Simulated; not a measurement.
# SeCs2Cl6, a composed functional: a self-consistent calculation at fixed positions

Program: an electronic-structure code (development build), plane waves with its own PAW datasets. The cell is strained, with displaced atoms. It was generated, and needn't be a real material.

## Input

Lengths are in Å, energies in eV and positions fractional. Keys for the starting density, mixing and convergence are left out.

```yaml
crystal:
  lattice:
    - [0.005275, 5.229747, 5.235998]
    - [5.228349, 0.011849, 5.229424]
    - [5.215244, 5.210068, 0.024954]
  atoms:
    - { symbol: Se, position: [0.008941, 0.995775, 0.003697] }
    - { symbol: Cs, position: [0.240415, 0.24892, 0.258857] }
    - { symbol: Cs, position: [0.738013, 0.76567, 0.760043] }
    - { symbol: Cl, position: [0.771535, 0.23893, 0.222477] }
    - { symbol: Cl, position: [0.212593, 0.779267, 0.236464] }
    - { symbol: Cl, position: [0.219365, 0.779098, 0.7596] }
    - { symbol: Cl, position: [0.768968, 0.243981, 0.751857] }
    - { symbol: Cl, position: [0.224165, 0.221247, 0.781154] }
    - { symbol: Cl, position: [0.768106, 0.768139, 0.233506] }
kpoints:
  mp_grid: { grid: [2, 2, 2], shift: [0, 0, 0] }
magnetization:
  spin_polarized: false
scf:
  occupations: { method: fermi_dirac }
hamiltonian:
  pseudopotentials: { kind: paw }
  xc:
    exchange: pbe
    correlation: pbe
    exx: [{ coeff: 0.258, omega: 1.115 }, { coeff: 0.035 }]
basis:
  ecutwfc: 420
```

## Result

The hybrid ran on the mesh above. Its free energy and density were then corrected to a 3×3×3 mesh, by adding the change that a PBE run showed between the two meshes.

- Free energy: -23309.7637 eV per cell, -2589.9737 eV per atom (its zero depends on the PAW datasets)
- Valence electrons: 76
- k-points at the start of the run: 8
- Spin: not polarised

Electrons near each atom are the smooth valence density's integral over a sphere (radii in Å: Se 1.40, Cs 1.40, Cl 1.28). The spheres may overlap, only waves up to 11 Å⁻¹ are summed, and the values aren't ionic charges.

| Atom | Electrons |
|---|---|
| Se 1 | 14.88 |
| Cs 2 | 6.67 |
| Cs 3 | 6.68 |
| Cl 4 | 6.19 |
| Cl 5 | 6.22 |
| Cl 6 | 6.19 |
| Cl 7 | 6.17 |
| Cl 8 | 6.22 |
| Cl 9 | 6.19 |

Long-wave Fourier components of the smooth valence density, as the integral over the cell of the density times exp(-iG·r), in electrons:

| h k l | d, Å | Re | Im |
|---|---|---|---|
| 1 1 1 | 6.041 | 17.3 | -0.46 |
| 1 0 0 | 6.033 | 19.6 | -0.39 |
| 0 1 0 | 6.023 | 19.3 | 0.15 |
| 0 0 1 | 6.003 | 17.8 | -0.25 |
| 1 1 0 | 5.220 | 13.2 | -1.78 |
| 0 1 1 | 5.219 | 13.1 | 0.76 |
| 1 0 1 | 5.214 | 13.0 | -1.51 |
| 2 1 1 | 3.700 | 11.9 | -1.51 |
| 1 2 1 | 3.697 | 11.8 | -1.61 |
| 1 -1 0 | 3.691 | 12.0 | -1.94 |
| 1 1 2 | 3.686 | 11.5 | -3.27 |
| 1 0 -1 | 3.684 | 11.9 | 0.50 |
| 0 1 -1 | 3.678 | 11.8 | 0.00 |
| 2 2 1 | 3.155 | 10.1 | -1.09 |

This state isn't known to be the ground state.
